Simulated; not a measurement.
# YKS2, r2SCAN: a self-consistent calculation at fixed positions

Program: an electronic-structure code (development build), plane waves with its own PAW datasets. The cell matches entry 2105803 of the Crystallography Open Database, at 1.045 times its volume per atom.

## Input

Lengths are in Å, energies in eV and positions fractional. Keys for the starting density, mixing and convergence are left out.

```yaml
crystal:
  lattice:
    - [4.080703, 0.0, 0.0]
    - [-2.040352, 3.533995, 0.0]
    - [0.0, -2.355993, 7.401876]
  atoms:
    - { symbol: "Y", position: [0.5, 0.0, 0.5] }
    - { symbol: K, position: [0.0, 0.0, 0.0] }
    - { symbol: S, position: [0.23444, 0.46888, 0.70332] }
    - { symbol: S, position: [0.76556, 0.53112, 0.29668] }
kpoints:
  mp_grid: { grid: [5, 5, 3], shift: [0.0, 0.0, 0.0] }
magnetization:
  spin_polarized: false
scf:
  occupations: { method: fermi_dirac }
  lower_state_search: "off"
hamiltonian:
  pseudopotentials: { kind: paw }
  xc: r2scan
basis:
  ecutwfc: 500
```

## Result

- Free energy: -7222.5932 eV per cell, -1805.6483 eV per atom (its zero depends on the PAW datasets)
- Energy extrapolated to zero smearing: -7222.5932 eV per cell
- Valence electrons: 32
- k-points at the start of the run: 24
- Spin: not polarised

Electrons near each atom are the smooth valence density's integral over a sphere (radii in Å: Y 1.40, K 1.40, S 1.32). The spheres may overlap, only waves up to 11 Å⁻¹ are summed, and the values aren't ionic charges.

| Atom | Electrons |
|---|---|
| Y 1 | 8.73 |
| K 2 | 7.84 |
| S 3 | 5.40 |
| S 4 | 5.40 |

Long-wave Fourier components of the smooth valence density, as its integral over the cell times exp(-iG·r), in electrons:

| h k l | d, Å | Re | Im |
|---|---|---|---|
| 0 0 1 | 7.402 | -4.55 | 0.00 |
| 0 0 2 | 3.701 | 6.22 | 0.00 |
| 1 -1 0 | 3.490 | 0.36 | 0.00 |
| 0 1 -1 | 3.490 | 0.36 | 0.00 |
| 1 0 0 | 3.490 | 0.36 | 0.00 |
| 0 1 0 | 3.368 | 5.05 | 0.00 |
| 1 0 -1 | 3.368 | 5.05 | 0.00 |
| 1 -1 1 | 3.368 | 5.05 | 0.00 |
| 0 1 -2 | 2.981 | 15.1 | 0.00 |
| 1 -1 -1 | 2.981 | 15.1 | 0.00 |
| 1 0 1 | 2.981 | 15.1 | 0.00 |
| 0 1 1 | 2.765 | 2.11 | 0.00 |
| 1 0 -2 | 2.765 | 2.11 | 0.00 |
| 1 -1 2 | 2.765 | 2.11 | 0.00 |

This state isn't known to be the ground state.
